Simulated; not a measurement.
# Cs2InCaF6, a composed functional: a self-consistent calculation at fixed positions

Program: an electronic-structure code (development build), plane waves with its own PAW datasets. The cell is a known structure type with other elements put in, then strained and with its atoms displaced. It was generated, and needn't be a real material.

## Input

Lengths are in Å, energies in eV and positions fractional. Keys for the starting density, mixing and convergence are left out.

```yaml
crystal:
  lattice:
    - [-0.06337, 4.609496, 4.699196]
    - [4.52427, 0.024433, 4.611393]
    - [4.53655, 4.533974, 0.012152]
  atoms:
    - { symbol: Cs, position: [0.226904, 0.263493, 0.232716] }
    - { symbol: Cs, position: [0.771999, 0.790765, 0.746437] }
    - { symbol: In, position: [0.024452, 0.978215, 0.981371] }
    - { symbol: Ca, position: [0.492591, 0.487232, 0.504238] }
    - { symbol: F, position: [0.772921, 0.243398, 0.230894] }
    - { symbol: F, position: [0.188215, 0.799935, 0.293166] }
    - { symbol: F, position: [0.202474, 0.765662, 0.763481] }
    - { symbol: F, position: [0.726958, 0.243495, 0.79889] }
    - { symbol: F, position: [0.235725, 0.169606, 0.78873] }
    - { symbol: F, position: [0.781241, 0.760421, 0.255302] }
kpoints:
  mp_grid: { grid: [4, 4, 4], shift: [0.5, 0.5, 0.0] }
magnetization:
  spin_polarized: false
scf:
  occupations: { method: fermi_dirac }
  lower_state_search: "off"
hamiltonian:
  pseudopotentials: { kind: paw }
  xc: { exchange: r2scan, correlation: pbe }
basis:
  ecutwfc: 500
```

## Result

- Free energy: -23674.0094 eV per cell, -2367.4009 eV per atom (its zero depends on the PAW datasets)
- Energy extrapolated to zero smearing: -23673.9642 eV per cell
- Valence electrons: 83
- k-points at the start of the run: 32
- Spin: not polarised

Electrons near each atom are the smooth valence density's integral over a sphere (radii in Å: Cs 1.40, In 1.40, Ca 1.40, F 0.96). The spheres may overlap, only waves up to 11 Å⁻¹ are summed, and the values aren't ionic charges.

| Atom | Electrons |
|---|---|
| Cs 1 | 6.70 |
| Cs 2 | 6.72 |
| In 3 | 11.85 |
| Ca 4 | 8.30 |
| F 5 | 6.73 |
| F 6 | 6.75 |
| F 7 | 6.80 |
| F 8 | 6.74 |
| F 9 | 6.82 |
| F 10 | 6.73 |

Long-wave Fourier components of the smooth valence density, as its integral over the cell times exp(-iG·r), in electrons:

| h k l | d, Å | Re | Im |
|---|---|---|---|
| 1 0 0 | 5.387 | 10.7 | -1.29 |
| 1 1 1 | 5.288 | 2.55 | 0.76 |
| 0 0 1 | 5.270 | 6.10 | 1.12 |
| 0 1 0 | 5.252 | 10.5 | 1.13 |
| 1 1 0 | 4.648 | 20.7 | 2.90 |
| 0 1 1 | 4.561 | 17.6 | -0.16 |
| 1 0 1 | 4.559 | 19.1 | -1.91 |
| 2 1 1 | 3.290 | 9.63 | 0.45 |
| 1 0 -1 | 3.282 | 8.35 | 2.38 |
| 1 -1 0 | 3.242 | 10.1 | -9.91 |
| 1 2 1 | 3.229 | 9.84 | -4.83 |
| 0 1 -1 | 3.220 | 10.8 | -6.78 |
| 1 1 2 | 3.207 | 9.40 | 4.70 |
| 2 1 0 | 2.825 | -1.30 | -1.73 |

This state isn't known to be the ground state.
